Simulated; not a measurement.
# Si4Au4Ce2, PBE: a self-consistent calculation at fixed positions

Program: an electronic-structure code (development build), plane waves with its own PAW datasets. The cell is a known structure type with other elements put in, then strained and with its atoms displaced. It was generated, and needn't be a real material.

## Input

Lengths are in Å, energies in eV and positions fractional. Keys for the starting density, mixing and convergence are left out.

```yaml
crystal:
  lattice:
    - [-0.171338, 4.246816, -0.021506]
    - [4.366453, -0.175085, 0.054661]
    - [1.961816, 2.090441, -10.422006]
  atoms:
    - { symbol: Si, position: [0.638135, 0.35684, 0.314687] }
    - { symbol: Si, position: [0.367224, 0.654192, 0.715762] }
    - { symbol: Au, position: [0.970145, 0.684755, 0.589393] }
    - { symbol: Au, position: [0.992702, 0.257707, 0.42597] }
    - { symbol: Au, position: [0.471066, 0.203041, 0.584829] }
    - { symbol: Au, position: [0.610759, 0.82666, 0.434631] }
    - { symbol: Ce, position: [0.18165, 0.934209, 0.179455] }
    - { symbol: Ce, position: [0.864261, 0.063274, 0.831761] }
    - { symbol: Si, position: [0.708205, 0.452899, 0.069128] }
    - { symbol: Si, position: [0.279107, 0.508967, 0.94052] }
kpoints:
  mp_grid: { grid: [4, 4, 2], shift: [0.0, 0.0, 0.0] }
magnetization:
  spin_polarized: false
scf:
  occupations: { method: fermi_dirac }
  lower_state_search: "off"
hamiltonian:
  pseudopotentials: { kind: paw }
  xc: pbe
basis:
  ecutwfc: 420
```

## Result

- Free energy: -68292.7738 eV per cell, -6829.2774 eV per atom (its zero depends on the PAW datasets)
- Energy extrapolated to zero smearing: -68292.5387 eV per cell
- Valence electrons: 116
- k-points at the start of the run: 20
- Spin: not polarised

Electrons near each atom are the smooth valence density's integral over a sphere (radii in Å: Si 1.40, Au 1.40, Ce 1.40). The spheres may overlap, only waves up to 11 Å⁻¹ are summed, and the values aren't ionic charges.

| Atom | Electrons |
|---|---|
| Si 1 | 3.96 |
| Si 2 | 3.68 |
| Au 3 | 18.17 |
| Au 4 | 18.46 |
| Au 5 | 18.21 |
| Au 6 | 18.40 |
| Ce 7 | 9.29 |
| Ce 8 | 9.30 |
| Si 9 | 3.31 |
| Si 10 | 3.39 |

Long-wave Fourier components of the smooth valence density, as the integral over the cell of the density times exp(-iG·r), in electrons:

| h k l | d, Å | Re | Im |
|---|---|---|---|
| 0 0 1 | 10.436 | -49.4 | 3.17 |
| 0 0 2 | 5.218 | 24.8 | -2.60 |
| 0 1 0 | 4.284 | 11.0 | -2.57 |
| 0 1 1 | 4.242 | -1.32 | -1.84 |
| 1 0 1 | 4.159 | -0.91 | -10.1 |
| 1 0 0 | 4.145 | 7.26 | 8.99 |
| 0 1 -1 | 3.733 | -1.37 | 4.66 |
| 0 1 2 | 3.651 | 3.25 | 3.96 |
| 1 0 2 | 3.632 | -15.9 | 11.6 |
| 1 0 -1 | 3.604 | 2.10 | -8.49 |
| 0 0 3 | 3.479 | -12.4 | 1.22 |
| 1 -1 0 | 3.166 | -1.42 | -0.25 |
| 0 1 -2 | 3.052 | -7.64 | -6.31 |
| 1 -1 1 | 3.051 | 14.2 | -2.20 |

This state isn't known to be the ground state. Spin polarisation was switched off, and a magnetic state may lie much lower.
